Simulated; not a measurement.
# Pd2Sb2, a composed functional: a self-consistent calculation at fixed positions

Program: an electronic-structure code (development build), plane waves with its own PAW datasets. The cell is a known structure type with other elements put in, at an estimated volume. It was generated, and needn't be a real material.

## Input

Lengths are in Å, energies in eV and positions fractional. Keys for the starting density, mixing and convergence are left out.

```yaml
crystal:
  lattice:
    - [2.057109, 3.563012, 0.0]
    - [-2.057109, 3.563012, 0.0]
    - [0.0, 0.0, 5.451089]
  atoms:
    - { symbol: Pd, position: [0.0, 0.0, 0.0] }
    - { symbol: Pd, position: [0.0, 0.0, 0.5] }
    - { symbol: Sb, position: [0.3333, 0.3334, 0.25] }
    - { symbol: Sb, position: [0.6666, 0.6667, 0.75] }
kpoints:
  mp_grid: { grid: [5, 5, 4], shift: [0.0, 0.0, 0.5] }
magnetization:
  spin_polarized: false
scf:
  occupations: { method: fermi_dirac }
  lower_state_search: "off"
hamiltonian:
  pseudopotentials: { kind: paw }
  xc: { exchange: rpbe, correlation: vwn5 }
basis:
  ecutwfc: 420
```

## Result

- Free energy: -27170.0692 eV per cell, -6792.5173 eV per atom (its zero depends on the PAW datasets)
- Energy extrapolated to zero smearing: -27170.0363 eV per cell
- Valence electrons: 66
- k-points at the start of the run: 18
- Spin: not polarised

Electrons near each atom are the smooth valence density's integral over a sphere (radii in Å: Pd 1.40, Sb 1.40). The spheres may overlap, only waves up to 11 Å⁻¹ are summed, and the values aren't ionic charges.

| Atom | Electrons |
|---|---|
| Pd 1 | 17.54 |
| Pd 2 | 17.54 |
| Sb 3 | 13.20 |
| Sb 4 | 13.20 |

Long-wave Fourier components of the smooth valence density, as its integral over the cell times exp(-iG·r), in electrons:

| h k l | d, Å | Re | Im |
|---|---|---|---|
| 1 0 0 | 3.563 | 16.2 | 0.00 |
| 0 1 0 | 3.563 | 16.2 | 0.00 |
| 1 1 0 | 3.563 | 16.2 | 0.00 |
| 1 0 1 | 2.982 | -15.3 | 0.00 |
| 1 0 -1 | 2.982 | 15.3 | 0.00 |
| 0 1 1 | 2.982 | -15.3 | 0.00 |
| 0 1 -1 | 2.982 | 15.3 | 0.00 |
| 1 1 1 | 2.982 | 15.3 | 0.00 |
| 1 1 -1 | 2.982 | -15.3 | 0.00 |
| 0 0 2 | 2.725 | 5.27 | 0.00 |
| 1 0 2 | 2.165 | 23.0 | 0.00 |
| 1 0 -2 | 2.165 | 23.0 | 0.00 |
| 0 1 2 | 2.165 | 23.0 | 0.00 |
| 0 1 -2 | 2.165 | 23.0 | 0.00 |

This state isn't known to be the ground state.
